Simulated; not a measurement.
# F12Pt2MnCo, r2SCAN: a self-consistent calculation at fixed positions

Program: an electronic-structure code (development build), plane waves with its own PAW datasets. The cell is a stack of two films. It was generated, and needn't be a real material.

## Input

Lengths are in Å, energies in eV and positions fractional. Keys for the starting density, mixing and convergence are left out.

```yaml
crystal:
  lattice:
    - [5.425495, 0.002072, 0.187892]
    - [-2.710851, 4.680878, -0.189669]
    - [0.339008, -0.188754, 9.181165]
  atoms:
    - { symbol: F, position: [0.816928, 0.632548, 0.066522] }
    - { symbol: F, position: [0.452603, 0.854954, 0.059448] }
    - { symbol: F, position: [0.252824, 0.283016, 0.071469] }
    - { symbol: F, position: [0.197147, 0.550238, 0.306158] }
    - { symbol: F, position: [0.553683, 0.306118, 0.305799] }
    - { symbol: F, position: [0.782872, 0.899891, 0.298924] }
    - { symbol: Pt, position: [0.510015, 0.586698, 0.176963] }
    - { symbol: Mn, position: [0.837499, 0.253314, 0.433927] }
    - { symbol: Pt, position: [0.209688, 0.543954, 0.646349] }
    - { symbol: Co, position: [0.909317, 0.919208, 0.874416] }
    - { symbol: F, position: [0.930119, 0.242812, 0.762327] }
    - { symbol: F, position: [0.402766, 0.326706, 0.58551] }
    - { symbol: F, position: [0.316355, 0.114808, 0.942356] }
    - { symbol: F, position: [0.482744, 0.870117, 0.532263] }
    - { symbol: F, position: [0.020891, 0.760983, 0.705387] }
    - { symbol: F, position: [0.450155, 0.690048, 0.811422] }
kpoints:
  mp_grid: { grid: [4, 4, 2], shift: [0.5, 0.0, 0.5] }
magnetization:
  spin_polarized: false
scf:
  occupations: { method: fermi_dirac }
  lower_state_search: "off"
hamiltonian:
  pseudopotentials: { kind: paw }
  xc: r2scan
basis:
  ecutwfc: 500
```

## Result

- Free energy: -43807.8531 eV per cell, -2737.9908 eV per atom (its zero depends on the PAW datasets)
- Energy extrapolated to zero smearing: -43807.6742 eV per cell
- Valence electrons: 152
- k-points at the start of the run: 16
- Spin: not polarised

Electrons near each atom are the smooth valence density's integral over a sphere (radii in Å: F 0.96, Pt 1.40, Mn 1.40, Co 1.39). The spheres may overlap, only waves up to 11 Å⁻¹ are summed, and the values aren't ionic charges.

| Atom | Electrons |
|---|---|
| F 1 | 6.80 |
| F 2 | 6.63 |
| F 3 | 6.83 |
| F 4 | 6.75 |
| F 5 | 6.67 |
| F 6 | 6.75 |
| Pt 7 | 17.82 |
| Mn 8 | 13.82 |
| Pt 9 | 17.46 |
| Co 10 | 16.10 |
| F 11 | 6.75 |
| F 12 | 6.68 |
| F 13 | 6.65 |
| F 14 | 6.73 |
| F 15 | 6.76 |
| F 16 | 6.73 |

Long-wave Fourier components of the smooth valence density, as its integral over the cell times exp(-iG·r), in electrons:

| h k l | d, Å | Re | Im |
|---|---|---|---|
| 0 0 1 | 9.158 | 2.68 | 3.55 |
| 1 0 0 | 4.693 | -6.21 | -4.81 |
| 1 -1 0 | 4.681 | 13.7 | 28.8 |
| 0 1 0 | 4.679 | -13.4 | 9.82 |
| 0 0 2 | 4.579 | -8.62 | -4.92 |
| 1 -1 1 | 4.314 | 31.0 | -17.9 |
| 1 0 1 | 4.248 | 11.7 | 25.3 |
| 0 1 -1 | 4.238 | 20.5 | 4.73 |
| 1 0 -1 | 4.108 | -17.6 | -25.1 |
| 0 1 1 | 4.099 | 5.96 | 28.4 |
| 1 -1 -1 | 4.035 | 34.7 | -8.99 |
| 1 -1 2 | 3.417 | -6.94 | -11.7 |
| 1 0 2 | 3.347 | -31.8 | 19.5 |
| 0 1 -2 | 3.342 | 4.55 | -44.3 |

This state isn't known to be the ground state.
